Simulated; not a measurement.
# K2LiAlF6, PBE: a self-consistent calculation at fixed positions

Program: an electronic-structure code (development build), plane waves with its own PAW datasets. The cell is strained, with displaced atoms. It was generated, and needn't be a real material.

## Input

Lengths are in Å, energies in eV and positions fractional. Keys for the starting density, mixing and convergence are left out.

```yaml
crystal:
  lattice:
    - [0.084476, 3.949362, 3.859096]
    - [3.731999, 0.041022, 3.90255]
    - [3.890231, 4.151048, -0.11721]
  atoms:
    - { symbol: K, position: [0.228009, 0.252253, 0.271777] }
    - { symbol: K, position: [0.74742, 0.740016, 0.777018] }
    - { symbol: Li, position: [0.524829, 0.493645, 0.464742] }
    - { symbol: Al, position: [0.017705, 0.96941, 0.023727] }
    - { symbol: F, position: [0.788618, 0.234885, 0.203982] }
    - { symbol: F, position: [0.221303, 0.789136, 0.249421] }
    - { symbol: F, position: [0.224179, 0.776766, 0.793407] }
    - { symbol: F, position: [0.772786, 0.217736, 0.789973] }
    - { symbol: F, position: [0.207452, 0.265353, 0.76822] }
    - { symbol: F, position: [0.78329, 0.779673, 0.231408] }
kpoints:
  mp_grid: { grid: [4, 4, 4], shift: [0.0, 0.5, 0.5] }
magnetization:
  spin_polarized: false
scf:
  occupations: { method: fermi_dirac }
  lower_state_search: "off"
hamiltonian:
  pseudopotentials: { kind: paw }
  xc: pbe
basis:
  ecutwfc: 420
```

## Result

- Free energy: -8681.7692 eV per cell, -868.1769 eV per atom (its zero depends on the PAW datasets)
- Energy extrapolated to zero smearing: -8681.7692 eV per cell
- Valence electrons: 66
- k-points at the start of the run: 32
- Spin: not polarised

Electrons near each atom are the smooth valence density's integral over a sphere (radii in Å: K 1.40, Li 1.40, Al 1.40, F 0.96). The spheres may overlap, only waves up to 11 Å⁻¹ are summed, and the values aren't ionic charges.

| Atom | Electrons |
|---|---|
| K 1 | 7.89 |
| K 2 | 7.90 |
| Li 3 | 2.93 |
| Al 4 | 6.24 |
| F 5 | 6.84 |
| F 6 | 6.80 |
| F 7 | 6.84 |
| F 8 | 6.76 |
| F 9 | 6.75 |
| F 10 | 6.83 |

Long-wave Fourier components of the smooth valence density, as its integral over the cell times exp(-iG·r), in electrons:

| h k l | d, Å | Re | Im |
|---|---|---|---|
| 0 0 1 | 4.694 | 6.06 | -0.78 |
| 1 1 1 | 4.516 | 4.14 | -0.80 |
| 0 1 0 | 4.444 | 3.56 | -0.19 |
| 1 0 0 | 4.388 | 7.43 | 0.33 |
| 1 0 1 | 4.021 | 3.41 | 2.07 |
| 1 1 0 | 3.937 | 3.48 | -1.04 |
| 0 1 1 | 3.763 | 3.75 | -1.01 |
| 0 1 -1 | 2.870 | 1.64 | 1.54 |
| 1 1 2 | 2.836 | 2.36 | 0.58 |
| 2 1 1 | 2.759 | 1.94 | 0.88 |
| 1 0 -1 | 2.744 | 2.16 | 3.17 |
| 1 2 1 | 2.697 | 1.63 | 2.14 |
| 1 -1 0 | 2.667 | 1.54 | 1.42 |
| 1 0 2 | 2.481 | -2.69 | 0.41 |

This state isn't known to be the ground state.
